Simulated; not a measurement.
# Nb2O6Sr2, PBEsol +U: a self-consistent calculation at fixed positions

Program: an electronic-structure code (development build), plane waves with its own PAW datasets. The cell is a known structure type with other elements put in, at an estimated volume. It was generated, and needn't be a real material.

## Input

Lengths are in Å, energies in eV and positions fractional. Keys for the starting density, mixing and convergence are left out.

```yaml
crystal:
  lattice:
    - [2.88640959, 4.99940055, 0.0]
    - [-2.88640959, 4.99940055, 0.0]
    - [0.0, -3.3329337, 5.18237911]
  atoms:
    - { symbol: Nb, position: [0.9677, 0.9677, 0.9031] }
    - { symbol: Nb, position: [0.4677, 0.4677, 0.4031] }
    - { symbol: O, position: [0.8566, 0.6087, 0.7129] }
    - { symbol: O, position: [0.2476, 0.8566, 0.7129] }
    - { symbol: O, position: [0.6087, 0.2476, 0.7129] }
    - { symbol: O, position: [0.7476, 0.1087, 0.2129] }
    - { symbol: O, position: [0.1087, 0.3566, 0.2129] }
    - { symbol: O, position: [0.3566, 0.7476, 0.2129] }
    - { symbol: Sr, position: [0.688, 0.688, 0.064] }
    - { symbol: Sr, position: [0.188, 0.188, 0.564] }
kpoints:
  mp_grid: { grid: [4, 4, 4], shift: [0.0, 0.0, 0.5] }
magnetization:
  spin_polarized: true
scf:
  occupations: { method: gaussian, width: 0.0765 }
hamiltonian:
  pseudopotentials: { kind: paw }
  xc: pbesol
  hubbard:
    projectors: all-electron-ortho-atomic
    sites: [{ species: Nb, l: d, u_eff: 1.0 }, { species: O, l: p, u_eff: 0.0 }]
    v: [{ species: [Nb, O], l: [d, p], v: 0.49, r_cut: 2.525 }]
basis:
  ecutwfc: 420
```

## Result

- Free energy: -19348.9437 eV per cell, -1934.8944 eV per atom (its zero depends on the PAW datasets)
- Energy extrapolated to zero smearing: -19348.9407 eV per cell
- Valence electrons: 82
- k-points at the start of the run: 10
- Spin: collinear
- Total spin moment of the cell: about 2.0 μB

Electrons near each atom are the smooth valence density's integral over a sphere (radii in Å: Nb 1.40, O 0.95, Sr 1.40). The spheres may overlap, only waves up to 11 Å⁻¹ are summed, and the values aren't ionic charges. The spin moments are the program's own, from other spheres that don't overlap.

| Atom | Electrons | Spin moment, μB |
|---|---|---|
| Nb 1 | 11.15 | 0.55 |
| Nb 2 | 11.15 | 0.55 |
| O 3 | 5.62 | -0.02 |
| O 4 | 5.62 | -0.02 |
| O 5 | 5.62 | -0.02 |
| O 6 | 5.62 | -0.02 |
| O 7 | 5.62 | -0.02 |
| O 8 | 5.62 | -0.02 |
| Sr 9 | 8.30 | 0.00 |
| Sr 10 | 8.30 | 0.00 |

Long-wave Fourier components of the smooth valence density, as its integral over the cell times exp(-iG·r), in electrons:

| h k l | d, Å | Re | Im |
|---|---|---|---|
| 0 1 -1 | 4.205 | 11.6 | 2.55 |
| 1 0 -1 | 4.205 | 11.6 | 2.55 |
| 1 1 0 | 4.205 | 11.6 | -2.55 |
| 0 1 1 | 3.068 | 5.98 | 17.5 |
| 1 0 1 | 3.068 | 5.98 | 17.5 |
| 1 1 -2 | 3.068 | 5.98 | -17.5 |
| 1 -1 0 | 2.886 | 9.39 | 0.00 |
| 1 2 -1 | 2.886 | 9.39 | 0.00 |
| 2 1 -1 | 2.886 | 9.39 | 0.00 |
| 0 0 2 | 2.591 | -12.4 | -5.87 |
| 1 -1 1 | 2.522 | 18.4 | 4.32 |
| 1 -1 -1 | 2.522 | -18.4 | 4.32 |
| 1 2 0 | 2.522 | 18.4 | 4.32 |
| 1 2 -2 | 2.522 | -18.4 | 4.32 |

This state isn't known to be the ground state.
